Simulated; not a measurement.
# Rh2TlO3Al, r2SCAN: a self-consistent calculation at fixed positions

Program: an electronic-structure code (development build), plane waves with its own PAW datasets. The cell is a known structure type with other elements put in, at an estimated volume. It was generated, and needn't be a real material.

## Input

Lengths are in Å, energies in eV and positions fractional. Keys for the starting density, mixing and convergence are left out.

```yaml
crystal:
  lattice:
    - [0.0, 3.591946, 0.0]
    - [3.591946, 0.0, 0.0]
    - [1.795973, 1.795973, -6.074534]
  atoms:
    - { symbol: Rh, position: [0.6517, 0.6517, 0.6966] }
    - { symbol: Tl, position: [0.17, 0.17, 0.66] }
    - { symbol: O, position: [0.5086, 0.0086, 0.9828] }
    - { symbol: O, position: [0.0086, 0.5086, 0.9828] }
    - { symbol: Al, position: [0.0, 0.0, 0.0] }
    - { symbol: O, position: [0.8335, 0.8335, 0.333] }
    - { symbol: Rh, position: [0.3649, 0.3649, 0.2702] }
kpoints:
  mp_grid: { grid: [5, 5, 3], shift: [0.5, 0.5, 0.0] }
magnetization:
  spin_polarized: false
scf:
  occupations: { method: methfessel_paxton, width: 0.0638 }
  lower_state_search: "off"
hamiltonian:
  pseudopotentials: { kind: paw }
  xc: r2scan
basis:
  ecutwfc: 500
```

## Result

- Free energy: -26527.1590 eV per cell, -3789.5941 eV per atom (its zero depends on the PAW datasets)
- Energy extrapolated to zero smearing: -26527.1582 eV per cell
- Valence electrons: 68
- k-points at the start of the run: 24
- Spin: not polarised

Electrons near each atom are the smooth valence density's integral over a sphere (radii in Å: Rh 1.40, Tl 1.40, O 0.95, Al 1.40). The spheres may overlap, only waves up to 11 Å⁻¹ are summed, and the values aren't ionic charges.

| Atom | Electrons |
|---|---|
| Rh 1 | 16.43 |
| Tl 2 | 12.06 |
| O 3 | 5.84 |
| O 4 | 5.84 |
| Al 5 | 4.97 |
| O 6 | 5.54 |
| Rh 7 | 16.01 |

Long-wave Fourier components of the smooth valence density, as its integral over the cell times exp(-iG·r), in electrons:

| h k l | d, Å | Re | Im |
|---|---|---|---|
| 0 0 1 | 6.074 | -2.36 | 4.84 |
| 0 1 0 | 3.445 | -7.71 | -2.01 |
| 0 1 1 | 3.445 | -7.71 | 2.01 |
| 1 0 0 | 3.445 | -7.71 | -2.01 |
| 1 0 1 | 3.445 | -7.71 | 2.01 |
| 0 0 2 | 3.037 | -14.8 | -4.52 |
| 0 1 2 | 2.687 | 7.59 | 2.38 |
| 0 1 -1 | 2.687 | 7.59 | -2.38 |
| 1 0 2 | 2.687 | 7.59 | 2.38 |
| 1 0 -1 | 2.687 | 7.59 | -2.38 |
| 1 1 1 | 2.540 | 20.0 | 0.00 |
| 1 -1 0 | 2.540 | 20.0 | 0.00 |
| 1 1 0 | 2.343 | -15.6 | 0.14 |
| 1 1 2 | 2.343 | -15.6 | -0.14 |

This state isn't known to be the ground state.
